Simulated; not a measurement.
# Hf2Ga6, PBE: a self-consistent calculation at fixed positions

Program: an electronic-structure code (development build), plane waves with its own PAW datasets. The cell is strained, with displaced atoms. It was generated, and needn't be a real material.

## Input

Lengths are in Å, energies in eV and positions fractional. Keys for the starting density, mixing and convergence are left out.

```yaml
crystal:
  lattice:
    - [-2.007578, 5.970993, 4.67257]
    - [3.814833, -0.010763, -0.072203]
    - [1.986052, 1.905038, -4.57187]
  atoms:
    - { symbol: Hf, position: [0.006811, 0.004516, 0.009281] }
    - { symbol: Hf, position: [0.510151, 0.01094, 0.500906] }
    - { symbol: Ga, position: [0.249988, 0.499479, 0.273082] }
    - { symbol: Ga, position: [0.746273, 0.492561, 0.756994] }
    - { symbol: Ga, position: [0.369926, 0.239798, 0.886172] }
    - { symbol: Ga, position: [0.873717, 0.260295, 0.379053] }
    - { symbol: Ga, position: [0.121366, 0.743823, 0.627173] }
    - { symbol: Ga, position: [0.607188, 0.740479, 0.108534] }
kpoints:
  mp_grid: { grid: [3, 5, 4], shift: [0.5, 0.5, 0.5] }
magnetization:
  spin_polarized: false
scf:
  occupations: { method: fermi_dirac }
  lower_state_search: "off"
hamiltonian:
  pseudopotentials: { kind: paw }
  xc: pbe
basis:
  ecutwfc: 420
```

## Result

- Free energy: -54143.6886 eV per cell, -6767.9611 eV per atom (its zero depends on the PAW datasets)
- Energy extrapolated to zero smearing: -54143.6454 eV per cell
- Valence electrons: 130
- k-points at the start of the run: 30
- Spin: not polarised

Electrons near each atom are the smooth valence density's integral over a sphere (radii in Å: Hf 1.40, Ga 1.40). The spheres may overlap, only waves up to 11 Å⁻¹ are summed, and the values aren't ionic charges.

| Atom | Electrons |
|---|---|
| Hf 1 | 24.04 |
| Hf 2 | 24.10 |
| Ga 3 | 12.22 |
| Ga 4 | 12.23 |
| Ga 5 | 12.16 |
| Ga 6 | 12.09 |
| Ga 7 | 12.13 |
| Ga 8 | 12.13 |

Long-wave Fourier components of the smooth valence density, as its integral over the cell times exp(-iG·r), in electrons:

| h k l | d, Å | Re | Im |
|---|---|---|---|
| 1 0 0 | 7.296 | -0.76 | -0.50 |
| 0 0 1 | 4.752 | 0.05 | -0.46 |
| 1 0 -1 | 4.557 | 21.0 | -0.59 |
| 2 0 0 | 3.648 | 20.7 | -4.42 |
| 1 0 1 | 3.581 | 15.9 | -1.90 |
| 1 -1 -1 | 3.565 | 20.7 | -0.51 |
| 0 1 0 | 3.472 | 17.3 | -2.32 |
| 0 1 1 | 3.380 | 0.94 | 1.07 |
| 1 -1 0 | 3.352 | -1.38 | -0.64 |
| 2 0 -1 | 3.341 | 0.33 | 2.84 |
| 2 -1 -1 | 3.051 | -0.40 | 0.88 |
| 1 1 0 | 2.956 | 0.52 | -0.53 |
| 2 -1 0 | 2.746 | 15.4 | -4.10 |
| 1 1 1 | 2.732 | 15.2 | -7.62 |

This state isn't known to be the ground state.
